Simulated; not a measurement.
# Si2S2Hf2, a composed functional: a self-consistent calculation at fixed positions

Program: an electronic-structure code (development build), plane waves with its own PAW datasets. The cell is disordered. It was generated, and needn't be a real material.

## Input

Lengths are in Å, energies in eV and positions fractional. Keys for the starting density, mixing and convergence are left out.

```yaml
crystal:
  lattice:
    - [4.466426, -0.531928, 0.697182]
    - [0.148836, 4.366056, 0.335864]
    - [-0.268662, -0.279561, 5.433298]
  atoms:
    - { symbol: Si, position: [0.337557, 0.737868, 0.64145] }
    - { symbol: Si, position: [0.474556, 0.251672, 0.544863] }
    - { symbol: S, position: [0.422661, 0.985718, 0.191708] }
    - { symbol: S, position: [0.389825, 0.484885, 0.128906] }
    - { symbol: Hf, position: [0.883778, 0.704449, 0.345116] }
    - { symbol: Hf, position: [0.890349, 0.075865, 0.838422] }
kpoints:
  mp_grid: { grid: [4, 4, 4], shift: [0.5, 0.5, 0.0] }
magnetization:
  spin_polarized: false
scf:
  occupations: { method: fermi_dirac }
  lower_state_search: "off"
hamiltonian:
  pseudopotentials: { kind: paw }
  xc: { exchange: r2scan, correlation: pbe }
basis:
  ecutwfc: 500
```

## Result

- Free energy: -34549.7252 eV per cell, -5758.2875 eV per atom (its zero depends on the PAW datasets)
- Energy extrapolated to zero smearing: -34549.6544 eV per cell
- Valence electrons: 72
- k-points at the start of the run: 32
- Spin: not polarised

Electrons near each atom are the smooth valence density's integral over a sphere (radii in Å: Si 1.40, S 1.32, Hf 1.40). The spheres may overlap, only waves up to 11 Å⁻¹ are summed, and the values aren't ionic charges.

| Atom | Electrons |
|---|---|
| Si 1 | 3.63 |
| Si 2 | 3.78 |
| S 3 | 5.81 |
| S 4 | 5.63 |
| Hf 5 | 23.98 |
| Hf 6 | 23.83 |

Long-wave Fourier components of the smooth valence density, as the integral over the cell of the density times exp(-iG·r), in electrons:

| h k l | d, Å | Re | Im |
|---|---|---|---|
| 0 0 1 | 5.411 | -0.41 | -4.21 |
| 1 0 0 | 4.511 | 22.0 | 20.9 |
| 0 1 0 | 4.368 | 12.6 | 10.6 |
| 1 0 1 | 3.674 | -2.62 | 2.57 |
| 0 1 1 | 3.453 | 32.5 | 3.64 |
| 0 1 -1 | 3.347 | -10.6 | -31.7 |
| 1 0 -1 | 3.288 | 0.42 | -5.57 |
| 1 -1 0 | 3.262 | 14.0 | 0.12 |
| 1 1 0 | 3.027 | 2.80 | 14.0 |
| 1 -1 1 | 2.867 | -25.3 | 17.5 |
| 1 1 1 | 2.759 | 20.5 | 23.4 |
| 1 -1 -1 | 2.725 | 24.9 | 17.3 |
| 0 0 2 | 2.705 | -14.2 | 24.5 |
| 1 1 -1 | 2.539 | 11.4 | -26.9 |

This state isn't known to be the ground state.
